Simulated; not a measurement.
# H2Sc2Sr, a composed functional: a self-consistent calculation at fixed positions

Program: an electronic-structure code (development build), plane waves with its own PAW datasets. The cell is a known structure type with other elements put in, then strained and with its atoms displaced. It was generated, and needn't be a real material.

## Input

Lengths are in Å, energies in eV and positions fractional. Keys for the starting density, mixing and convergence are left out.

```yaml
crystal:
  lattice:
    - [2.225411, 4.011715, -0.024897]
    - [-2.46791, 4.151722, 0.036238]
    - [-0.063784, 0.006832, 5.052138]
  atoms:
    - { symbol: H, position: [0.346695, 0.327231, 0.100758] }
    - { symbol: H, position: [0.665414, 0.669713, 0.913211] }
    - { symbol: Sc, position: [0.348529, 0.333409, 0.468214] }
    - { symbol: Sc, position: [0.680883, 0.637428, 0.529429] }
    - { symbol: Sr, position: [0.992827, 0.999116, 0.993797] }
kpoints:
  mp_grid: { grid: [5, 4, 4], shift: [0.0, 0.0, 0.0] }
magnetization:
  spin_polarized: false
scf:
  occupations: { method: gaussian, width: 0.1509 }
  lower_state_search: "off"
hamiltonian:
  pseudopotentials: { kind: paw }
  xc: { exchange: { slater: 0.12, pbe: 0.88 }, correlation: pbe }
basis:
  ecutwfc: 420
```

## Result

- Free energy: -7811.6280 eV per cell, -1562.3256 eV per atom (its zero depends on the PAW datasets)
- Energy extrapolated to zero smearing: -7811.5878 eV per cell
- Valence electrons: 34
- k-points at the start of the run: 42
- Spin: not polarised

Electrons near each atom are the smooth valence density's integral over a sphere (radii in Å: H 0.66, Sc 1.40, Sr 1.40). The spheres may overlap, only waves up to 11 Å⁻¹ are summed, and the values aren't ionic charges.

| Atom | Electrons |
|---|---|
| H 1 | 0.65 |
| H 2 | 0.63 |
| Sc 3 | 9.75 |
| Sc 4 | 9.72 |
| Sr 5 | 8.03 |

Long-wave Fourier components of the smooth valence density, as its integral over the cell times exp(-iG·r), in electrons:

| h k l | d, Å | Re | Im |
|---|---|---|---|
| 0 0 1 | 5.051 | -8.48 | 0.09 |
| 0 1 0 | 4.171 | -3.60 | -0.82 |
| 1 1 0 | 4.076 | -1.02 | 0.36 |
| 1 0 0 | 3.962 | -2.48 | 1.02 |
| 0 1 1 | 3.254 | 9.03 | 0.81 |
| 0 1 -1 | 3.180 | 14.7 | 0.66 |
| 1 1 1 | 3.175 | 12.7 | 0.49 |
| 1 1 -1 | 3.170 | 6.45 | 0.02 |
| 1 0 -1 | 3.150 | 13.5 | -0.84 |
| 1 0 1 | 3.086 | 7.44 | 0.16 |
| 0 0 2 | 2.525 | 14.4 | 0.37 |
| 1 2 0 | 2.414 | 14.7 | 1.08 |
| 1 -1 0 | 2.343 | 14.3 | -1.77 |
| 2 1 0 | 2.292 | 13.9 | -0.68 |

This state isn't known to be the ground state.
